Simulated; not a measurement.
# Fe2C2O6, PBE: a self-consistent calculation at fixed positions

Program: an electronic-structure code (development build), plane waves with its own PAW datasets. The cell is a known structure type with other elements put in, at an estimated volume. It was generated, and needn't be a real material.

## Input

Lengths are in Å, energies in eV and positions fractional. Keys for the starting density, mixing and convergence are left out.

```yaml
crystal:
  lattice:
    - [2.27278557, 3.93657862, 0.0]
    - [-2.27278557, 3.93657862, 0.0]
    - [0.0, -2.62438238, 5.01782853]
  atoms:
    - { symbol: Fe, position: [0.0, 0.0, 0.0] }
    - { symbol: Fe, position: [0.5, 0.5, 0.5] }
    - { symbol: C, position: [0.25, 0.25, 0.75] }
    - { symbol: C, position: [0.75, 0.75, 0.25] }
    - { symbol: O, position: [0.51, 0.99, 0.75] }
    - { symbol: O, position: [0.25, 0.51, 0.75] }
    - { symbol: O, position: [0.99, 0.25, 0.75] }
    - { symbol: O, position: [0.49, 0.01, 0.25] }
    - { symbol: O, position: [0.75, 0.49, 0.25] }
    - { symbol: O, position: [0.01, 0.75, 0.25] }
kpoints:
  mp_grid: { grid: [5, 5, 4], shift: [0.5, 0.5, 0.0] }
magnetization:
  spin_polarized: false
scf:
  occupations: { method: methfessel_paxton, width: 0.234 }
hamiltonian:
  pseudopotentials: { kind: paw }
  xc: pbe
basis:
  ecutwfc: 420
```

## Result

- Free energy: -12859.2327 eV per cell, -1285.9233 eV per atom (its zero depends on the PAW datasets)
- Energy extrapolated to zero smearing: -12859.2412 eV per cell
- Valence electrons: 76
- k-points at the start of the run: 33
- Spin: not polarised

Electrons near each atom are the smooth valence density's integral over a sphere (radii in Å: Fe 1.40, C 1.06, O 0.95). The spheres may overlap, only waves up to 11 Å⁻¹ are summed, and the values aren't ionic charges.

| Atom | Electrons |
|---|---|
| Fe 1 | 15.56 |
| Fe 2 | 15.56 |
| C 3 | 7.40 |
| C 4 | 7.40 |
| O 5 | 6.15 |
| O 6 | 6.15 |
| O 7 | 6.15 |
| O 8 | 6.15 |
| O 9 | 6.15 |
| O 10 | 6.15 |

Long-wave Fourier components of the smooth valence density, as its integral over the cell times exp(-iG·r), in electrons:

| h k l | d, Å | Re | Im |
|---|---|---|---|
| 0 1 -1 | 3.488 | 11.4 | 0.00 |
| 1 1 0 | 3.488 | 11.4 | 0.00 |
| 1 0 -1 | 3.488 | 11.4 | 0.00 |
| 0 1 1 | 2.720 | 32.4 | 0.00 |
| 1 1 -2 | 2.720 | 32.4 | 0.00 |
| 1 0 1 | 2.720 | 32.4 | 0.00 |
| 0 0 2 | 2.509 | -6.40 | 0.00 |
| 1 2 -1 | 2.273 | 13.8 | 0.00 |
| 1 -1 0 | 2.273 | 13.8 | 0.00 |
| 2 1 -1 | 2.273 | 13.8 | 0.00 |
| 1 2 0 | 2.070 | -13.5 | 0.00 |
| 1 2 -2 | 2.070 | 13.5 | 0.00 |
| 1 -1 1 | 2.070 | -13.5 | 0.00 |
| 1 -1 -1 | 2.070 | 13.5 | 0.00 |

This state isn't known to be the ground state.
